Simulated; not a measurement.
# Si2Zr2Se2, a composed functional: a self-consistent calculation at fixed positions

Program: an electronic-structure code (development build), plane waves with its own PAW datasets. The cell is a known structure type with other elements put in, at an estimated volume. It was generated, and needn't be a real material.

## Input

Lengths are in Å, energies in eV and positions fractional. Keys for the starting density, mixing and convergence are left out.

```yaml
crystal:
  lattice:
    - [3.550128, 0.0, 0.0]
    - [0.0, 3.550128, 0.0]
    - [0.0, 0.0, 9.197622]
  atoms:
    - { symbol: Si, position: [0.0, 0.0, 0.0] }
    - { symbol: Si, position: [0.5, 0.5, 0.0] }
    - { symbol: Zr, position: [0.0, 0.5, 0.23] }
    - { symbol: Zr, position: [0.5, 0.0, 0.77] }
    - { symbol: Se, position: [0.0, 0.5, 0.64] }
    - { symbol: Se, position: [0.5, 0.0, 0.36] }
kpoints:
  mp_grid: { grid: [5, 5, 2], shift: [0.0, 0.0, 0.5] }
magnetization:
  spin_polarized: false
scf:
  occupations: { method: fermi_dirac }
  lower_state_search: "off"
hamiltonian:
  pseudopotentials: { kind: paw }
  xc: { exchange: r2scan, correlation: pbesol }
basis:
  ecutwfc: 500
```

## Result

- Free energy: -20662.1674 eV per cell, -3443.6946 eV per atom (its zero depends on the PAW datasets)
- Energy extrapolated to zero smearing: -20662.1544 eV per cell
- Valence electrons: 64
- k-points at the start of the run: 6
- Spin: not polarised

Electrons near each atom are the smooth valence density's integral over a sphere (radii in Å: Si 1.40, Zr 1.40, Se 1.40). The spheres may overlap, only waves up to 11 Å⁻¹ are summed, and the values aren't ionic charges.

| Atom | Electrons |
|---|---|
| Si 1 | 3.72 |
| Si 2 | 3.72 |
| Zr 3 | 10.00 |
| Zr 4 | 10.00 |
| Se 5 | 15.22 |
| Se 6 | 15.22 |

Long-wave Fourier components of the smooth valence density, as its integral over the cell times exp(-iG·r), in electrons:

| h k l | d, Å | Re | Im |
|---|---|---|---|
| 0 0 1 | 9.198 | -9.68 | 0.00 |
| 0 0 2 | 4.599 | -16.8 | 0.00 |
| 0 1 1 | 3.312 | 0.00 | -4.96 |
| 0 1 -1 | 3.312 | 0.00 | 4.96 |
| 1 0 1 | 3.312 | 0.00 | 4.96 |
| 1 0 -1 | 3.312 | 0.00 | -4.96 |
| 0 0 3 | 3.066 | 17.0 | 0.00 |
| 0 1 2 | 2.810 | 0.00 | 23.4 |
| 0 1 -2 | 2.810 | 0.00 | -23.4 |
| 1 0 2 | 2.810 | 0.00 | -23.4 |
| 1 0 -2 | 2.810 | 0.00 | 23.4 |
| 1 1 0 | 2.510 | -27.2 | 0.00 |
| 1 -1 0 | 2.510 | -27.2 | 0.00 |
| 1 1 1 | 2.422 | 11.6 | 0.00 |

This state isn't known to be the ground state.
